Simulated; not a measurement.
# Gd2O6H6, r2SCAN: a self-consistent calculation at fixed positions

Program: an electronic-structure code (development build), plane waves with its own PAW datasets. The cell is strained, with displaced atoms. It was generated, and needn't be a real material.

## Input

Lengths are in Å, energies in eV and positions fractional. Keys for the starting density, mixing and convergence are left out.

```yaml
crystal:
  lattice:
    - [3.116544, 5.285812, -0.007991]
    - [-3.015689, 5.227583, -0.045777]
    - [0.021628, -0.017769, 3.51574]
  atoms:
    - { symbol: Gd, position: [0.666283, 0.665453, 0.254142] }
    - { symbol: Gd, position: [0.334922, 0.3334, 0.748901] }
    - { symbol: O, position: [0.602103, 0.084483, 0.24984] }
    - { symbol: O, position: [0.917105, 0.685642, 0.748898] }
    - { symbol: O, position: [0.311632, 0.603125, 0.250219] }
    - { symbol: O, position: [0.397558, 0.915639, 0.74931] }
    - { symbol: O, position: [0.08577, 0.313497, 0.243923] }
    - { symbol: O, position: [0.688899, 0.392392, 0.746426] }
    - { symbol: H, position: [0.758087, 0.083543, 0.253027] }
    - { symbol: H, position: [0.919329, 0.835901, 0.75053] }
    - { symbol: H, position: [0.159845, 0.762276, 0.252338] }
    - { symbol: H, position: [0.24141, 0.917852, 0.746486] }
    - { symbol: H, position: [0.083775, 0.161526, 0.250938] }
    - { symbol: H, position: [0.838655, 0.244505, 0.747405] }
kpoints:
  mp_grid: { grid: [4, 4, 5], shift: [0.0, 0.5, 0.5] }
magnetization:
  spin_polarized: false
scf:
  occupations: { method: fermi_dirac }
hamiltonian:
  pseudopotentials: { kind: paw }
  xc: r2scan
basis:
  ecutwfc: 500
```

## Result

- Free energy: -22194.2411 eV per cell, -1585.3029 eV per atom (its zero depends on the PAW datasets)
- Energy extrapolated to zero smearing: -22194.0880 eV per cell
- Valence electrons: 78
- k-points at the start of the run: 40
- Spin: not polarised

Electrons near each atom are the smooth valence density's integral over a sphere (radii in Å: Gd 1.40, O 0.95, H 0.66). The spheres may overlap, only waves up to 11 Å⁻¹ are summed, and the values aren't ionic charges.

| Atom | Electrons |
|---|---|
| Gd 1 | 15.85 |
| Gd 2 | 15.87 |
| O 3 | 5.93 |
| O 4 | 5.97 |
| O 5 | 5.94 |
| O 6 | 5.93 |
| O 7 | 5.96 |
| O 8 | 5.98 |
| H 9 | 1.11 |
| H 10 | 1.23 |
| H 11 | 1.11 |
| H 12 | 1.11 |
| H 13 | 1.20 |
| H 14 | 1.23 |

Long-wave Fourier components of the smooth valence density, as its integral over the cell times exp(-iG·r), in electrons:

| h k l | d, Å | Re | Im |
|---|---|---|---|
| 1 0 0 | 5.341 | -16.2 | -0.04 |
| 1 1 0 | 5.256 | -15.8 | 0.16 |
| 0 1 0 | 5.252 | -16.1 | -0.19 |
| 0 0 1 | 3.515 | -0.41 | 0.01 |
| 2 1 0 | 3.068 | 10.5 | 0.09 |
| 1 -1 0 | 3.066 | 10.2 | -0.19 |
| 1 2 0 | 3.017 | 10.4 | -0.15 |
| 1 0 1 | 2.944 | 10.3 | -0.30 |
| 0 1 -1 | 2.943 | -9.97 | -0.35 |
| 1 1 -1 | 2.936 | 10.1 | -0.01 |
| 1 0 -1 | 2.929 | -9.54 | -0.31 |
| 1 1 1 | 2.908 | -10.2 | 0.17 |
| 0 1 1 | 2.900 | 10.2 | -0.18 |
| 2 0 0 | 2.670 | -9.83 | -0.01 |

This state isn't known to be the ground state.
